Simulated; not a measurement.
# PY, a composed functional: a self-consistent calculation at fixed positions

Program: an electronic-structure code (development build), plane waves with its own PAW datasets. The cell is a known structure type with other elements put in, at an estimated volume, with no exact symmetry. It was generated, and needn't be a real material.

## Input

Lengths are in Å, energies in eV and positions fractional. Keys for the starting density, mixing and convergence are left out.

```yaml
crystal:
  lattice:
    - [-0.00614647, 2.83195227, 2.8451281]
    - [2.82912803, -0.00077972, 2.83976135]
    - [2.83437078, 2.83182827, -0.00602247]
  atoms:
    - { symbol: P, position: [0.939069, 0.021399, 0.91146] }
    - { symbol: "Y", position: [0.492394, 0.443054, 0.526688] }
kpoints:
  mp_grid: { grid: [6, 6, 6], shift: [0.5, 0.0, 0.5] }
magnetization:
  spin_polarized: false
scf:
  occupations: { method: methfessel_paxton, width: 0.1667 }
  lower_state_search: "off"
hamiltonian:
  pseudopotentials: { kind: paw }
  xc: { exchange: r2scan, correlation: pbesol }
basis:
  ecutwfc: 500
```

## Result

- Free energy: -4631.4242 eV per cell, -2315.7121 eV per atom (its zero depends on the PAW datasets)
- Energy extrapolated to zero smearing: -4631.4242 eV per cell
- Valence electrons: 16
- k-points at the start of the run: 108
- Spin: not polarised

Electrons near each atom are the smooth valence density's integral over a sphere (radii in Å: P 1.39, Y 1.40). The spheres may overlap, only waves up to 11 Å⁻¹ are summed, and the values aren't ionic charges.

| Atom | Electrons |
|---|---|
| P 1 | 4.84 |
| Y 2 | 8.97 |

Long-wave Fourier components of the smooth valence density, as its integral over the cell times exp(-iG·r), in electrons:

| h k l | d, Å | Re | Im |
|---|---|---|---|
| 1 0 0 | 3.281 | -3.65 | 0.59 |
| 0 0 1 | 3.281 | -3.77 | 2.21 |
| 0 1 0 | 3.273 | -3.14 | -2.35 |
| 1 1 1 | 3.272 | -4.04 | 0.30 |
| 1 1 0 | 2.845 | 6.19 | 2.36 |
| 0 1 1 | 2.835 | 6.35 | 1.63 |
| 1 0 1 | 2.832 | 5.71 | 0.80 |
| 1 0 -1 | 2.012 | 3.13 | 0.56 |
| 0 1 -1 | 2.008 | 2.66 | 1.22 |
| 2 1 1 | 2.007 | 2.79 | 1.07 |
| 1 2 1 | 2.004 | 2.60 | 1.79 |
| 1 -1 0 | 2.004 | 2.90 | -0.70 |
| 1 1 2 | 2.003 | 2.86 | 0.48 |
| 1 1 -1 | 1.716 | -1.79 | -1.11 |

This state isn't known to be the ground state.
